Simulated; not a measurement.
# Fe2As2Li2, PBE +U with spin-orbit coupling: a self-consistent calculation at fixed positions

Program: an electronic-structure code (development build), plane waves with its own PAW datasets. The cell is a crystal's, with a point defect. It was generated, and needn't be a real material.

## Input

Lengths are in Å, energies in eV and positions fractional. Keys for the starting density, mixing and convergence are left out.

```yaml
crystal:
  lattice:
    - [3.892104, 0.022674, 0.00923]
    - [0.022674, 3.93794, 0.018127]
    - [0.015519, 0.030479, 6.391949]
  atoms:
    - { symbol: Fe, position: [0.996125, 0.987692, 0.98798], spin: 4, spin_axis: [0.00243, 0.00477, 0.99999] }
    - { symbol: Fe, position: [0.451787, 0.486825, 0.995847], spin: -4, spin_axis: [0.00243, 0.00477, 0.99999] }
    - { symbol: As, position: [0.542238, 0.967226, 0.763323] }
    - { symbol: Li, position: [0.971937, 0.46244, 0.238413] }
    - { symbol: Li, position: [0.536482, 0.042573, 0.227458] }
    - { symbol: As, position: [0.94061, 0.507263, 0.764228] }
kpoints:
  mp_grid: { grid: [5, 5, 3], shift: [0.0, 0.5, 0.0] }
magnetization:
  noncollinear: true
  spin_orbit: true
scf:
  occupations: { method: fermi_dirac, width: 0.0102 }
hamiltonian:
  pseudopotentials: { kind: paw_fr }
  xc: pbe
  hubbard:
    sites: [{ species: Fe, l: d, u_eff: 5.6 }]
    projectors: all-electron-ortho-atomic
basis:
  ecutwfc: 420
```

## Result

- Free energy: -19075.4127 eV per cell, -3179.2355 eV per atom (its zero depends on the PAW datasets)
- Energy extrapolated to zero smearing: -19075.4124 eV per cell
- Valence electrons: 68
- k-points at the start of the run: 75
- Spin: spinor wavefunctions
- Total spin moment of the cell: about (-0.1, -0.1, 0.1) μB

Electrons near each atom are the smooth valence density's integral over a sphere (radii in Å: Fe 1.40, As 1.40, Li 1.40). The spheres may overlap, only waves up to 11 Å⁻¹ are summed, and the values aren't ionic charges. The spin moments are the program's own, under a smooth weight round each atom that overlaps its neighbours', so an atom can show some of a neighbour's spin and they needn't add up to the total.

| Atom | Electrons | Spin moment (x, y, z), μB |
|---|---|---|
| Fe 1 | 15.94 | -1.51, -1.85, 0.96 |
| Fe 2 | 15.87 | 1.52, 1.80, -0.91 |
| As 3 | 14.42 | -0.02, -0.03, 0.02 |
| Li 4 | 2.92 | -0.02, -0.02, 0.01 |
| Li 5 | 3.02 | -0.01, -0.01, 0.00 |
| As 6 | 14.42 | 0.01, 0.01, -0.01 |

Eigenvalues of the Hubbard occupation matrices (spin and orbital together):

- Fe 1 3d: 0.06 0.08 0.10 0.83 0.93 0.93 0.96 0.96 0.97 0.98
- Fe 2 3d: 0.04 0.07 0.11 0.89 0.92 0.94 0.95 0.96 0.97 0.98

Long-wave Fourier components of the smooth valence density, as the integral over the cell of the density times exp(-iG·r), in electrons:

| h k l | d, Å | Re | Im |
|---|---|---|---|
| 0 0 1 | 6.392 | 32.3 | 23.3 |
| 0 1 0 | 3.938 | -0.25 | 1.79 |
| 1 0 0 | 3.892 | 0.20 | 4.53 |
| 0 1 1 | 3.367 | -3.67 | 0.44 |
| 0 1 -1 | 3.339 | 3.71 | -0.43 |
| 1 0 1 | 3.331 | -5.44 | -2.38 |
| 1 0 -1 | 3.317 | 6.26 | -2.88 |
| 0 0 2 | 3.196 | -0.72 | 4.88 |
| 1 1 0 | 2.784 | -0.74 | 2.86 |
| 1 -1 0 | 2.752 | 0.81 | 2.30 |
| 1 1 1 | 2.562 | 20.3 | -8.53 |
| 1 1 -1 | 2.543 | 15.6 | 18.1 |
| 1 -1 -1 | 2.531 | 18.8 | 13.3 |
| 1 -1 1 | 2.525 | 18.0 | -9.88 |

This state isn't known to be the ground state.
